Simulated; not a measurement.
# Ba4Si2Ga2N2, a composed functional: a self-consistent calculation at fixed positions

Program: an electronic-structure code (development build), plane waves with its own PAW datasets. The cell is a known structure type with other elements put in, at an estimated volume, with no exact symmetry. It was generated, and needn't be a real material.

## Input

Lengths are in Å, energies in eV and positions fractional. Keys for the starting density, mixing and convergence are left out.

```yaml
crystal:
  lattice:
    - [7.01483966, 0.06465824, 0.02618563]
    - [0.03755112, 4.13731097, 0.02353186]
    - [-2.88320699, 0.02239383, 8.74261237]
  atoms:
    - { symbol: Ba, position: [0.798646, 0.259344, 0.033723] }
    - { symbol: Ba, position: [0.199621, 0.743415, 0.971982] }
    - { symbol: Ba, position: [0.822019, 0.253237, 0.611117] }
    - { symbol: Ba, position: [0.185737, 0.742941, 0.384618] }
    - { symbol: Si, position: [0.325903, 0.251542, 0.692546] }
    - { symbol: Si, position: [0.663706, 0.758333, 0.293106] }
    - { symbol: Ga, position: [0.457519, 0.236349, 0.246377] }
    - { symbol: Ga, position: [0.536907, 0.745031, 0.748994] }
    - { symbol: "N", position: [0.185713, 0.256561, 0.176123] }
    - { symbol: "N", position: [0.812274, 0.76132, 0.821936] }
kpoints:
  mp_grid: { grid: [3, 4, 2], shift: [0.5, 0.5, 0.5] }
magnetization:
  spin_polarized: false
scf:
  occupations: { method: fermi_dirac }
  lower_state_search: "off"
hamiltonian:
  pseudopotentials: { kind: paw }
  xc: { exchange: r2scan, correlation: pbesol }
basis:
  ecutwfc: 500
```

## Result

- Free energy: -33550.7256 eV per cell, -3355.0726 eV per atom (its zero depends on the PAW datasets)
- Energy extrapolated to zero smearing: -33550.7211 eV per cell
- Valence electrons: 84
- k-points at the start of the run: 12
- Spin: not polarised

Electrons near each atom are the smooth valence density's integral over a sphere (radii in Å: Ba 1.40, Si 1.40, Ga 1.40, N 1.02). The spheres may overlap, only waves up to 11 Å⁻¹ are summed, and the values aren't ionic charges.

| Atom | Electrons |
|---|---|
| Ba 1 | 7.42 |
| Ba 2 | 7.43 |
| Ba 3 | 7.37 |
| Ba 4 | 7.39 |
| Si 5 | 3.27 |
| Si 6 | 3.28 |
| Ga 7 | 12.58 |
| Ga 8 | 12.48 |
| N 9 | 4.90 |
| N 10 | 4.85 |

Long-wave Fourier components of the smooth valence density, as its integral over the cell times exp(-iG·r), in electrons:

| h k l | d, Å | Re | Im |
|---|---|---|---|
| 0 0 1 | 8.753 | 6.17 | -0.54 |
| 1 0 0 | 6.669 | -11.4 | -0.62 |
| 1 0 -1 | 6.334 | 16.8 | -0.03 |
| 1 0 1 | 4.655 | -11.5 | 0.20 |
| 0 0 2 | 4.376 | -18.3 | -1.36 |
| 1 0 -2 | 4.325 | 19.0 | -0.08 |
| 0 1 0 | 4.137 | -0.09 | 0.02 |
| 0 1 1 | 3.756 | -19.6 | -0.84 |
| 0 1 -1 | 3.724 | 19.2 | 0.74 |
| 1 1 0 | 3.549 | 0.63 | -0.15 |
| 2 0 -1 | 3.497 | -2.48 | -0.87 |
| 1 -1 0 | 3.483 | -2.03 | 0.66 |
| 1 1 -1 | 3.482 | -16.5 | -0.91 |
| 1 -1 -1 | 3.445 | 16.6 | -1.75 |

This state isn't known to be the ground state.
